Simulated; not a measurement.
# S3Tl, r2SCAN: a self-consistent calculation at fixed positions

Program: an electronic-structure code (development build), plane waves with its own PAW datasets. The system is an isolated atom, molecule or cluster in a periodic box.

## Input

Lengths are in Å, energies in eV and positions fractional. Keys for the starting density, mixing and convergence are left out.

```yaml
crystal:
  lattice:
    - [12.768745, 0.0, 0.0]
    - [0.0, 11.919424, 0.0]
    - [0.0, 0.0, 12.186855]
  atoms:
    - { symbol: S, position: [0.48771994, 0.454130849, 0.377676267] }
    - { symbol: S, position: [0.360465022, 0.613849963, 0.622323733] }
    - { symbol: S, position: [0.639534978, 0.548435666, 0.619461267] }
    - { symbol: Tl, position: [0.449674822, 0.386150037, 0.616439286] }
kpoints:
  mp_grid: { grid: [1, 1, 1], shift: [0.0, 0.0, 0.0] }
magnetization:
  spin_polarized: false
scf:
  occupations: { method: fermi_dirac }
  lower_state_search: "off"
hamiltonian:
  pseudopotentials: { kind: paw }
  xc: r2scan
total_charge: 1
basis:
  ecutwfc: 500
```

## Result

- Free energy: -14160.8996 eV per cell, -3540.2249 eV per atom (its zero depends on the PAW datasets)
- Energy extrapolated to zero smearing: -14160.6359 eV per cell
- Valence electrons: 30
- k-points at the start of the run: 1
- Spin: not polarised

Electrons near each atom are the smooth valence density's integral over a sphere (radii in Å: S 1.32, Tl 1.40). The spheres may overlap, only waves up to 11 Å⁻¹ are summed, and the values aren't ionic charges.

| Atom | Electrons |
|---|---|
| S 1 | 4.65 |
| S 2 | 4.67 |
| S 3 | 4.64 |
| Tl 4 | 11.03 |

Long-wave Fourier components of the smooth valence density, as its integral over the cell times exp(-iG·r), in electrons:

| h k l | d, Å | Re | Im |
|---|---|---|---|
| 1 0 0 | 12.769 | -24.2 | -4.14 |
| 0 0 1 | 12.187 | -21.0 | 11.7 |
| 0 1 0 | 11.919 | -23.9 | -4.05 |
| 1 0 1 | 8.816 | 19.1 | -5.44 |
| 1 0 -1 | 8.816 | 14.8 | 11.3 |
| 1 1 0 | 8.713 | 18.2 | 7.68 |
| 1 -1 0 | 8.713 | 20.2 | -3.05 |
| 0 1 1 | 8.521 | 17.2 | -5.46 |
| 0 1 -1 | 8.521 | 16.2 | 11.5 |
| 1 1 1 | 7.088 | -15.2 | -0.18 |
| 1 1 -1 | 7.088 | -10.2 | -10.9 |
| 1 -1 1 | 7.088 | -13.8 | 8.56 |
| 1 -1 -1 | 7.088 | -14.7 | -3.98 |
| 2 0 0 | 6.384 | 11.9 | 7.09 |

This state isn't known to be the ground state.
